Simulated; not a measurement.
# I2Sm6Li2, a composed functional: a self-consistent calculation at fixed positions

Program: an electronic-structure code (development build), plane waves with its own PAW datasets. The cell is a known structure type with other elements put in, at an estimated volume. It was generated, and needn't be a real material.

## Input

Lengths are in Å, energies in eV and positions fractional. Keys for the starting density, mixing and convergence are left out.

```yaml
crystal:
  lattice:
    - [3.321118, 5.752341, 0.0]
    - [-3.321118, 5.752341, 0.0]
    - [0.0, 0.0, 6.270397]
  atoms:
    - { symbol: I, position: [0.3333, 0.3334, 0.25] }
    - { symbol: I, position: [0.6666, 0.6667, 0.75] }
    - { symbol: Sm, position: [0.33, 0.67, 0.0] }
    - { symbol: Sm, position: [0.33, 0.0, 0.5] }
    - { symbol: Sm, position: [0.0, 0.33, 0.0] }
    - { symbol: Sm, position: [0.67, 0.33, 0.5] }
    - { symbol: Sm, position: [0.67, 0.0, 0.0] }
    - { symbol: Sm, position: [0.0, 0.67, 0.5] }
    - { symbol: Li, position: [0.0, 0.0, 0.25] }
    - { symbol: Li, position: [0.0, 0.0, 0.75] }
kpoints:
  mp_grid: { grid: [3, 3, 3], shift: [0.0, 0.0, 0.0] }
magnetization:
  spin_polarized: false
scf:
  occupations: { method: fermi_dirac, width: 0.0217 }
  lower_state_search: "off"
hamiltonian:
  pseudopotentials: { kind: paw }
  xc: { exchange: { rpbe: 0.2, rpw86: 0.8 }, correlation: pbe }
basis:
  ecutwfc: 420
```

## Result

- Free energy: -65266.2957 eV per cell, -6526.6296 eV per atom (its zero depends on the PAW datasets)
- Energy extrapolated to zero smearing: -65266.2290 eV per cell
- Valence electrons: 136
- k-points at the start of the run: 10
- Spin: not polarised

Electrons near each atom are the smooth valence density's integral over a sphere (radii in Å: I 1.40, Sm 1.40, Li 1.40). The spheres may overlap, only waves up to 11 Å⁻¹ are summed, and the values aren't ionic charges.

| Atom | Electrons |
|---|---|
| I 1 | 15.67 |
| I 2 | 15.67 |
| Sm 3 | 13.95 |
| Sm 4 | 13.95 |
| Sm 5 | 13.95 |
| Sm 6 | 13.95 |
| Sm 7 | 13.95 |
| Sm 8 | 13.95 |
| Li 9 | 3.21 |
| Li 10 | 3.21 |

Long-wave Fourier components of the smooth valence density, as its integral over the cell times exp(-iG·r), in electrons:

| h k l | d, Å | Re | Im |
|---|---|---|---|
| 0 1 0 | 5.752 | -8.33 | 0.00 |
| 1 0 0 | 5.752 | -8.33 | 0.00 |
| 1 1 0 | 5.752 | -8.31 | 0.00 |
| 0 1 1 | 4.239 | -22.1 | 0.01 |
| 0 1 -1 | 4.239 | 22.1 | 0.00 |
| 1 0 1 | 4.239 | -22.1 | -0.01 |
| 1 0 -1 | 4.239 | 22.1 | 0.00 |
| 1 1 1 | 4.239 | 22.1 | 0.00 |
| 1 1 -1 | 4.239 | -22.1 | 0.00 |
| 1 -1 0 | 3.321 | -2.62 | 0.01 |
| 1 2 0 | 3.321 | -2.64 | -0.01 |
| 2 1 0 | 3.321 | -2.64 | 0.01 |
| 0 0 2 | 3.135 | 29.5 | 0.00 |
| 1 -1 1 | 2.935 | 0.00 | 43.9 |

A later search on this cell and these settings reached a state 6.6 meV per atom lower, so the state above isn't the ground state.
